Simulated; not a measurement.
# C4B4Se2, B3LYP: a self-consistent calculation at fixed positions

Program: an electronic-structure code (development build), plane waves with its own PAW datasets. The cell is a known structure type with other elements put in, then strained and with its atoms displaced. It was generated, and needn't be a real material.

## Input

Lengths are in Å, energies in eV and positions fractional. Keys for the starting density, mixing and convergence are left out.

```yaml
crystal:
  lattice:
    - [5.217721, -0.084368, -0.021439]
    - [-0.084368, 5.303383, -0.010284]
    - [-0.015003, -0.007196, 3.727709]
  atoms:
    - { symbol: C, position: [0.175305, 0.663476, 0.513009] }
    - { symbol: C, position: [0.323849, 0.145386, 0.499279] }
    - { symbol: C, position: [0.829963, 0.34692, 0.488605] }
    - { symbol: C, position: [0.656161, 0.834544, 0.503916] }
    - { symbol: B, position: [0.351298, 0.869882, 0.472348] }
    - { symbol: B, position: [0.153408, 0.347157, 0.50787] }
    - { symbol: B, position: [0.648482, 0.120622, 0.498358] }
    - { symbol: B, position: [0.860087, 0.625134, 0.491647] }
    - { symbol: Se, position: [0.008354, 0.020859, 0.006889] }
    - { symbol: Se, position: [0.502209, 0.498987, 0.032792] }
kpoints:
  mp_grid: { grid: [2, 2, 3], shift: [0, 0, 0] }
magnetization:
  spin_polarized: false
scf:
  occupations: { method: fermi_dirac, width: 0.0728 }
hamiltonian:
  pseudopotentials: { kind: paw }
  xc: b3lyp
basis:
  ecutwfc: 420
```

## Result

The hybrid ran on the mesh above. Its free energy and density were then corrected to a 4×4×5 mesh, by adding the change that a BLYP run showed between the two meshes.

- Free energy: -12582.6033 eV per cell, -1258.2603 eV per atom (its zero depends on the PAW datasets)
- Valence electrons: 60
- k-points at the start of the run: 8
- Spin: not polarised

Electrons near each atom are the smooth valence density's integral over a sphere (radii in Å: C 1.06, B 1.15, Se 1.40). The spheres may overlap, only waves up to 11 Å⁻¹ are summed, and the values aren't ionic charges.

| Atom | Electrons |
|---|---|
| C 1 | 4.22 |
| C 2 | 4.40 |
| C 3 | 4.29 |
| C 4 | 4.26 |
| B 5 | 4.16 |
| B 6 | 3.68 |
| B 7 | 3.74 |
| B 8 | 3.77 |
| Se 9 | 14.76 |
| Se 10 | 14.74 |

Long-wave Fourier components of the smooth valence density, as its integral over the cell times exp(-iG·r), in electrons:

| h k l | d, Å | Re | Im |
|---|---|---|---|
| 0 1 0 | 5.301 | 0.28 | -1.66 |
| 1 0 0 | 5.216 | -0.21 | -0.91 |
| 1 -1 0 | 3.779 | 18.4 | 0.61 |
| 0 0 1 | 3.728 | 5.46 | -3.22 |
| 1 1 0 | 3.660 | 18.2 | -3.29 |
| 0 1 -1 | 3.055 | 0.03 | -3.31 |
| 1 0 -1 | 3.045 | 0.17 | -2.03 |
| 0 1 1 | 3.043 | -0.33 | -0.07 |
| 1 0 1 | 3.021 | 0.57 | 1.68 |
| 1 -1 -1 | 2.658 | 23.9 | 2.95 |
| 0 2 0 | 2.651 | 15.7 | -2.55 |
| 1 -1 1 | 2.650 | 23.5 | -1.59 |
| 1 1 -1 | 2.623 | 23.7 | 1.36 |
| 2 0 0 | 2.608 | 14.0 | -1.36 |

This state isn't known to be the ground state.
